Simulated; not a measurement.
# K2F6BeMo, a composed functional: a self-consistent calculation at fixed positions

Program: an electronic-structure code (development build), plane waves with its own PAW datasets. The cell is a crystal's, with a point defect. It was generated, and needn't be a real material.

## Input

Lengths are in Å, energies in eV and positions fractional. Keys for the starting density, mixing and convergence are left out.

```yaml
crystal:
  lattice:
    - [-0.157364, 4.169917, 4.198445]
    - [4.185786, -0.121169, 4.16225]
    - [4.205535, 4.153472, -0.140919]
  atoms:
    - { symbol: K, position: [0.281902, 0.248971, 0.234776] }
    - { symbol: K, position: [0.740204, 0.774936, 0.75464] }
    - { symbol: F, position: [0.519779, 0.49454, 0.482681] }
    - { symbol: F, position: [0.770287, 0.242992, 0.239292] }
    - { symbol: F, position: [0.217259, 0.772911, 0.246036] }
    - { symbol: F, position: [0.246784, 0.761821, 0.746462] }
    - { symbol: F, position: [0.804421, 0.247211, 0.730887] }
    - { symbol: Be, position: [0.235948, 0.238018, 0.761548] }
    - { symbol: F, position: [0.791429, 0.714898, 0.264826] }
    - { symbol: Mo, position: [0.032542, 0.99391, 0.991014] }
kpoints:
  mp_grid: { grid: [4, 4, 4], shift: [0.0, 0.0, 0.0] }
magnetization:
  spin_polarized: false
scf:
  occupations: { method: methfessel_paxton, width: 0.109 }
  lower_state_search: "off"
hamiltonian:
  pseudopotentials: { kind: paw }
  xc: { exchange: r2scan, correlation: pbesol }
basis:
  ecutwfc: 500
```

## Result

- Free energy: -13026.6762 eV per cell, -1302.6676 eV per atom (its zero depends on the PAW datasets)
- Energy extrapolated to zero smearing: -13026.6788 eV per cell
- Valence electrons: 76
- k-points at the start of the run: 36
- Spin: not polarised

Electrons near each atom are the smooth valence density's integral over a sphere (radii in Å: K 1.40, F 0.96, Be 1.31, Mo 1.40). The spheres may overlap, only waves up to 11 Å⁻¹ are summed, and the values aren't ionic charges.

| Atom | Electrons |
|---|---|
| K 1 | 7.81 |
| K 2 | 7.82 |
| F 3 | 6.63 |
| F 4 | 6.70 |
| F 5 | 6.75 |
| F 6 | 6.71 |
| F 7 | 6.68 |
| Be 8 | 2.17 |
| F 9 | 6.70 |
| Mo 10 | 12.94 |

Long-wave Fourier components of the smooth valence density, as its integral over the cell times exp(-iG·r), in electrons:

| h k l | d, Å | Re | Im |
|---|---|---|---|
| 1 0 0 | 4.984 | 8.41 | 3.69 |
| 0 0 1 | 4.960 | 4.25 | -5.42 |
| 0 1 0 | 4.930 | 5.75 | 5.17 |
| 1 1 1 | 4.745 | 6.67 | 3.86 |
| 0 1 1 | 4.270 | 10.5 | 2.91 |
| 1 1 0 | 4.247 | 20.7 | -3.10 |
| 1 0 1 | 4.220 | 10.9 | -3.55 |
| 1 0 -1 | 3.077 | 16.3 | -4.08 |
| 1 -1 0 | 3.052 | 7.10 | -4.84 |
| 0 1 -1 | 3.033 | 17.7 | -3.03 |
| 2 1 1 | 2.956 | 17.7 | -2.38 |
| 1 1 2 | 2.953 | 7.16 | -2.21 |
| 1 2 1 | 2.950 | 16.4 | -3.81 |
| 1 -1 -1 | 2.619 | 7.99 | 3.49 |

This state isn't known to be the ground state.
